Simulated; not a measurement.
# Ge4Fe2, PBE0: a self-consistent calculation at fixed positions

Program: an electronic-structure code (development build), plane waves with its own PAW datasets. The cell is a known structure type with other elements put in, at an estimated volume. It was generated, and needn't be a real material.

## Input

Lengths are in Å, energies in eV and positions fractional. Keys for the starting density, mixing and convergence are left out.

```yaml
crystal:
  lattice:
    - [3.687611, 0.0, 0.0]
    - [1.843805, -7.286566, 0.0]
    - [0.0, 0.0, -3.659681]
  atoms:
    - { symbol: Ge, position: [0.75, 0.5, 0.75] }
    - { symbol: Ge, position: [0.25, 0.5, 0.25] }
    - { symbol: Fe, position: [0.106, 0.788, 0.75], spin: 4.0 }
    - { symbol: Fe, position: [0.894, 0.212, 0.25], spin: -4.0 }
    - { symbol: Ge, position: [0.441, 0.118, 0.75] }
    - { symbol: Ge, position: [0.559, 0.882, 0.25] }
kpoints:
  mp_grid: { grid: [5, 3, 5], shift: [0, 0, 0] }
magnetization:
  spin_polarized: true
scf:
  occupations: { method: gaussian, width: 0.0383 }
hamiltonian:
  pseudopotentials: { kind: paw }
  xc: pbe0
basis:
  ecutwfc: 420
```

## Result

- Free energy: -26139.4713 eV per cell, -4356.5785 eV per atom (its zero depends on the PAW datasets)
- Energy extrapolated to zero smearing: -26139.4712 eV per cell
- Valence electrons: 88
- k-points at the start of the run: 24
- Spin: collinear
- Total spin moment of the cell: about 6.4 μB

Electrons near each atom are the smooth valence density's integral over a sphere (radii in Å: Ge 1.40, Fe 1.40). The spheres may overlap, only waves up to 11 Å⁻¹ are summed, and the values aren't ionic charges. The spin moments are the program's own, from other spheres that don't overlap.

| Atom | Electrons | Spin moment, μB |
|---|---|---|
| Ge 1 | 13.05 | 0.00 |
| Ge 2 | 13.07 | -0.03 |
| Fe 3 | 15.21 | 3.27 |
| Fe 4 | 15.21 | 3.30 |
| Ge 5 | 13.02 | 0.01 |
| Ge 6 | 13.04 | -0.02 |

Long-wave Fourier components of the smooth valence density, as its integral over the cell times exp(-iG·r), in electrons:

| h k l | d, Å | Re | Im |
|---|---|---|---|
| 0 1 0 | 7.287 | 0.25 | 0.00 |
| 0 0 1 | 3.660 | 0.00 | 0.04 |
| 0 2 0 | 3.643 | 0.99 | 0.00 |
| 1 0 0 | 3.575 | -0.22 | 0.00 |
| 1 1 0 | 3.575 | -0.20 | 0.00 |
| 0 1 1 | 3.270 | -9.41 | 0.02 |
| 0 1 -1 | 3.270 | 9.42 | -0.02 |
| 1 2 0 | 2.937 | -17.8 | -0.05 |
| 1 -1 0 | 2.937 | -17.8 | 0.06 |
| 0 2 1 | 2.582 | 8.10 | -0.04 |
| 0 2 -1 | 2.582 | -8.11 | 0.04 |
| 1 0 1 | 2.557 | 1.54 | 0.03 |
| 1 0 -1 | 2.557 | -1.55 | -0.02 |
| 1 1 1 | 2.557 | -1.55 | 0.03 |

This state isn't known to be the ground state.
